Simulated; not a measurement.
# NdRu2, r2SCAN: a self-consistent calculation at fixed positions

Program: an electronic-structure code (development build), plane waves with its own PAW datasets. The cell is a known structure type with other elements put in, at an estimated volume. It was generated, and needn't be a real material.

## Input

Lengths are in Å, energies in eV and positions fractional. Keys for the starting density, mixing and convergence are left out.

```yaml
crystal:
  lattice:
    - [0.0, 0.0, 4.18759855]
    - [3.01946004, 0.0, 0.0]
    - [1.50973052, 4.50795114, -2.09379928]
  atoms:
    - { symbol: Nd, position: [0.0, 0.0, 0.0] }
    - { symbol: Ru, position: [0.334, 0.666, 0.668] }
    - { symbol: Ru, position: [0.666, 0.334, 0.332] }
kpoints:
  mp_grid: { grid: [5, 6, 4], shift: [0.0, 0.5, 0.0] }
magnetization:
  spin_polarized: true
scf:
  occupations: { method: fermi_dirac }
hamiltonian:
  pseudopotentials: { kind: paw }
  xc: r2scan
basis:
  ecutwfc: 500
```

## Result

- Free energy: -19125.5477 eV per cell, -6375.1826 eV per atom (its zero depends on the PAW datasets)
- Energy extrapolated to zero smearing: -19125.4938 eV per cell
- Valence electrons: 46
- k-points at the start of the run: 60
- Spin: collinear
- Total spin moment of the cell: about 1.1 μB

Electrons near each atom are the smooth valence density's integral over a sphere (radii in Å: Nd 1.40, Ru 1.40). The spheres may overlap, only waves up to 11 Å⁻¹ are summed, and the values aren't ionic charges. The spin moments are the program's own, from other spheres that don't overlap.

| Atom | Electrons | Spin moment, μB |
|---|---|---|
| Nd 1 | 11.81 | 3.15 |
| Ru 2 | 14.99 | -1.18 |
| Ru 3 | 14.99 | -1.18 |

Long-wave Fourier components of the smooth valence density, as its integral over the cell times exp(-iG·r), in electrons:

| h k l | d, Å | Re | Im |
|---|---|---|---|
| 0 0 1 | 4.508 | -2.80 | 0.00 |
| 1 0 0 | 3.798 | -3.24 | 0.00 |
| 1 0 -1 | 3.798 | -3.24 | 0.00 |
| 0 1 0 | 2.863 | -3.18 | 0.00 |
| 0 1 1 | 2.863 | -3.18 | 0.00 |
| 1 1 0 | 2.449 | 20.3 | 0.00 |
| 1 -1 -1 | 2.449 | 20.3 | 0.00 |
| 1 0 1 | 2.442 | 20.2 | 0.00 |
| 1 0 -2 | 2.442 | 20.2 | 0.00 |
| 0 0 2 | 2.254 | -3.02 | 0.00 |
| 1 1 1 | 2.152 | -2.62 | 0.00 |
| 1 1 -1 | 2.152 | -2.62 | 0.00 |
| 1 -1 0 | 2.152 | -2.62 | 0.00 |
| 1 -1 -2 | 2.152 | -2.62 | 0.00 |

This state isn't known to be the ground state. An open f shell has many self-consistent states, and a run often ends in a higher one.
